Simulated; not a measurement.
# Rb2F6V2, r2SCAN +U: a self-consistent calculation at fixed positions

Program: an electronic-structure code (development build), plane waves with its own PAW datasets. The cell matches entry 4344528 of the Crystallography Open Database, at 1.042 times its volume per atom.

## Input

Lengths are in Å, energies in eV and positions fractional. Keys for the starting density, mixing and convergence are left out.

```yaml
crystal:
  lattice:
    - [8.48078929, 0.0, 0.0]
    - [0.0, 4.24039465, 0.0]
    - [0.0, 0.0, 4.24039465]
  atoms:
    - { symbol: Rb, position: [0.0, 0.0, 0.0] }
    - { symbol: Rb, position: [0.5, 0.0, 0.0] }
    - { symbol: F, position: [0.25, 0.5, 0.0] }
    - { symbol: F, position: [0.75, 0.5, 0.0] }
    - { symbol: F, position: [0.0, 0.5, 0.5] }
    - { symbol: F, position: [0.5, 0.5, 0.5] }
    - { symbol: F, position: [0.25, 0.0, 0.5] }
    - { symbol: F, position: [0.75, 0.0, 0.5] }
    - { symbol: V, position: [0.25, 0.5, 0.5], spin: 2.0 }
    - { symbol: V, position: [0.75, 0.5, 0.5], spin: -2.0 }
kpoints:
  mp_grid: { grid: [2, 4, 4], shift: [0.0, 0.0, 0.0] }
magnetization:
  spin_polarized: true
scf:
  occupations: { method: methfessel_paxton, width: 0.027 }
hamiltonian:
  pseudopotentials: { kind: paw }
  xc: r2scan
  hubbard: { projectors: atomic, sites: [{ species: V, l: d, u_eff: 1.05 }] }
basis:
  ecutwfc: 500
```

## Result

- Free energy: -17261.2302 eV per cell, -1726.1230 eV per atom (its zero depends on the PAW datasets)
- Energy extrapolated to zero smearing: -17261.2302 eV per cell
- Valence electrons: 86
- k-points at the start of the run: 12
- Spin: collinear
- Total spin moment of the cell: about 0.0 μB

Electrons near each atom are the smooth valence density's integral over a sphere (radii in Å: Rb 1.40, F 0.96, V 1.40). The spheres may overlap, only waves up to 11 Å⁻¹ are summed, and the values aren't ionic charges. The spin moments are the program's own, from other spheres that don't overlap.

| Atom | Electrons | Spin moment, μB |
|---|---|---|
| Rb 1 | 7.46 | 0.00 |
| Rb 2 | 7.46 | 0.00 |
| F 3 | 6.75 | 0.02 |
| F 4 | 6.75 | -0.02 |
| F 5 | 6.75 | 0.00 |
| F 6 | 6.75 | 0.00 |
| F 7 | 6.75 | 0.02 |
| F 8 | 6.75 | -0.02 |
| V 9 | 12.06 | 2.31 |
| V 10 | 12.06 | -2.31 |

Long-wave Fourier components of the smooth valence density, as its integral over the cell times exp(-iG·r), in electrons:

| h k l | d, Å | Re | Im |
|---|---|---|---|
| 0 0 1 | 4.240 | -20.9 | 0.00 |
| 0 1 0 | 4.240 | -20.9 | 0.00 |
| 2 0 0 | 4.240 | -20.9 | 0.00 |
| 0 1 1 | 2.998 | 14.0 | 0.00 |
| 0 1 -1 | 2.998 | 14.0 | 0.00 |
| 2 0 1 | 2.998 | 14.0 | 0.00 |
| 2 0 -1 | 2.998 | 14.0 | 0.00 |
| 2 1 0 | 2.998 | 14.0 | 0.00 |
| 2 -1 0 | 2.998 | 14.0 | 0.00 |
| 2 1 1 | 2.448 | 20.8 | 0.00 |
| 2 1 -1 | 2.448 | 20.8 | 0.00 |
| 2 -1 1 | 2.448 | 20.8 | 0.00 |
| 2 -1 -1 | 2.448 | 20.8 | 0.00 |
| 0 0 2 | 2.120 | 42.4 | 0.00 |

This state isn't known to be the ground state.
